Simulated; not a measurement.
# Ag2S2, PBEsol with spin-orbit coupling: a self-consistent calculation at fixed positions

Program: an electronic-structure code (development build), plane waves with its own PAW datasets. The cell is a known structure type with other elements put in, at an estimated volume. It was generated, and needn't be a real material.

## Input

Lengths are in Å, energies in eV and positions fractional. Keys for the starting density, mixing and convergence are left out.

```yaml
crystal:
  lattice:
    - [4.266239, 0.0, 0.0]
    - [-2.133119, 3.694675, 0.0]
    - [0.0, 0.0, 6.901521]
  atoms:
    - { symbol: Ag, position: [0.33333, 0.66667, 0.0] }
    - { symbol: Ag, position: [0.66666, 0.33333, 0.5] }
    - { symbol: S, position: [0.33333, 0.66667, 0.385] }
    - { symbol: S, position: [0.66666, 0.33333, 0.885] }
kpoints:
  mp_grid: { grid: [5, 5, 3], shift: [0.0, 0.0, 0.5] }
magnetization:
  noncollinear: true
  spin_orbit: true
scf:
  occupations: { method: cold, width: 0.2021 }
hamiltonian:
  pseudopotentials: { kind: paw_fr }
  xc: pbesol
basis:
  ecutwfc: 420
```

## Result

- Free energy: -16817.5131 eV per cell, -4204.3783 eV per atom (its zero depends on the PAW datasets)
- Energy extrapolated to zero smearing: -16817.5224 eV per cell
- Valence electrons: 50
- k-points at the start of the run: 10
- Spin: spinor wavefunctions, with every site's spin moment under 0.01 μB

Electrons near each atom are the smooth valence density's integral over a sphere (radii in Å: Ag 1.40, S 1.32). The spheres may overlap, only waves up to 11 Å⁻¹ are summed, and the values aren't ionic charges.

| Atom | Electrons |
|---|---|
| Ag 1 | 17.90 |
| Ag 2 | 17.90 |
| S 3 | 5.09 |
| S 4 | 5.09 |

Long-wave Fourier components of the smooth valence density, as its integral over the cell times exp(-iG·r), in electrons:

| h k l | d, Å | Re | Im |
|---|---|---|---|
| 0 1 0 | 3.695 | -17.7 | 0.00 |
| 1 0 0 | 3.695 | -17.7 | 0.00 |
| 1 -1 0 | 3.695 | -17.7 | 0.00 |
| 0 0 2 | 3.451 | 28.3 | 6.25 |
| 0 1 1 | 3.257 | 3.32 | 19.2 |
| 0 1 -1 | 3.257 | -3.32 | 19.2 |
| 1 0 1 | 3.257 | -3.32 | -19.2 |
| 1 0 -1 | 3.257 | 3.32 | -19.2 |
| 1 -1 1 | 3.257 | 3.32 | 19.2 |
| 1 -1 -1 | 3.257 | -3.32 | 19.2 |
| 0 1 2 | 2.522 | -11.1 | -1.72 |
| 0 1 -2 | 2.522 | -11.1 | 1.72 |
| 1 0 2 | 2.522 | -11.1 | -1.72 |
| 1 0 -2 | 2.522 | -11.1 | 1.72 |

This state isn't known to be the ground state.
